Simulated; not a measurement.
# Hg2Pb2Ba2, a composed functional: a self-consistent calculation at fixed positions

Program: an electronic-structure code (development build), plane waves with its own PAW datasets. The cell is a known structure type with other elements put in, at an estimated volume. It was generated, and needn't be a real material.

## Input

Lengths are in Å, energies in eV and positions fractional. Keys for the starting density, mixing and convergence are left out.

```yaml
crystal:
  lattice:
    - [4.964913, 0.0, 0.0]
    - [-2.482457, 4.299743, 0.0]
    - [0.0, 0.0, 10.053923]
  atoms:
    - { symbol: Hg, position: [0.3333, 0.6667, 0.75] }
    - { symbol: Hg, position: [0.6666, 0.3333, 0.25] }
    - { symbol: Pb, position: [0.3333, 0.6667, 0.25] }
    - { symbol: Pb, position: [0.6666, 0.3333, 0.75] }
    - { symbol: Ba, position: [0.0, 0.0, 0.0] }
    - { symbol: Ba, position: [0.0, 0.0, 0.5] }
kpoints:
  mp_grid: { grid: [3, 3, 1], shift: [0, 0, 0] }
magnetization:
  spin_polarized: false
scf:
  occupations: { method: fermi_dirac, width: 0.053 }
hamiltonian:
  pseudopotentials: { kind: paw }
  xc:
    exchange: hjs_pbesol
    correlation: pbesol
    exx: { coeff: 0.19, omega: 0.296 }
basis:
  ecutwfc: 420
```

## Result

The hybrid ran on the mesh above. Its free energy and density were then corrected to a 4×4×2 mesh, by adding the change that a PBEsol run showed between the two meshes.

- Free energy: -62742.8438 eV per cell, -10457.1406 eV per atom (its zero depends on the PAW datasets)
- Valence electrons: 88
- k-points at the start of the run: 4
- Spin: not polarised

Electrons near each atom are the smooth valence density's integral over a sphere (radii in Å: Hg 1.40, Pb 1.40, Ba 1.40). The spheres may overlap, only waves up to 11 Å⁻¹ are summed, and the values aren't ionic charges.

| Atom | Electrons |
|---|---|
| Hg 1 | 18.64 |
| Hg 2 | 18.64 |
| Pb 3 | 12.14 |
| Pb 4 | 12.14 |
| Ba 5 | 7.31 |
| Ba 6 | 7.31 |

Long-wave Fourier components of the smooth valence density, as the integral over the cell of the density times exp(-iG·r), in electrons:

| h k l | d, Å | Re | Im |
|---|---|---|---|
| 0 0 2 | 5.027 | -42.5 | 0.00 |
| 0 1 0 | 4.300 | -14.8 | 0.00 |
| 1 0 0 | 4.300 | -14.8 | -0.01 |
| 1 -1 0 | 4.300 | -14.8 | -0.01 |
| 0 1 1 | 3.953 | -9.48 | 0.00 |
| 0 1 -1 | 3.953 | 9.48 | 0.00 |
| 1 0 1 | 3.953 | 9.47 | 0.00 |
| 1 0 -1 | 3.953 | -9.47 | 0.00 |
| 1 -1 1 | 3.953 | -9.47 | 0.00 |
| 1 -1 -1 | 3.953 | 9.47 | 0.00 |
| 0 1 2 | 3.268 | 29.3 | 0.00 |
| 0 1 -2 | 3.268 | 29.3 | 0.00 |
| 1 0 2 | 3.268 | 29.4 | 0.01 |
| 1 0 -2 | 3.268 | 29.4 | 0.01 |

This state isn't known to be the ground state.
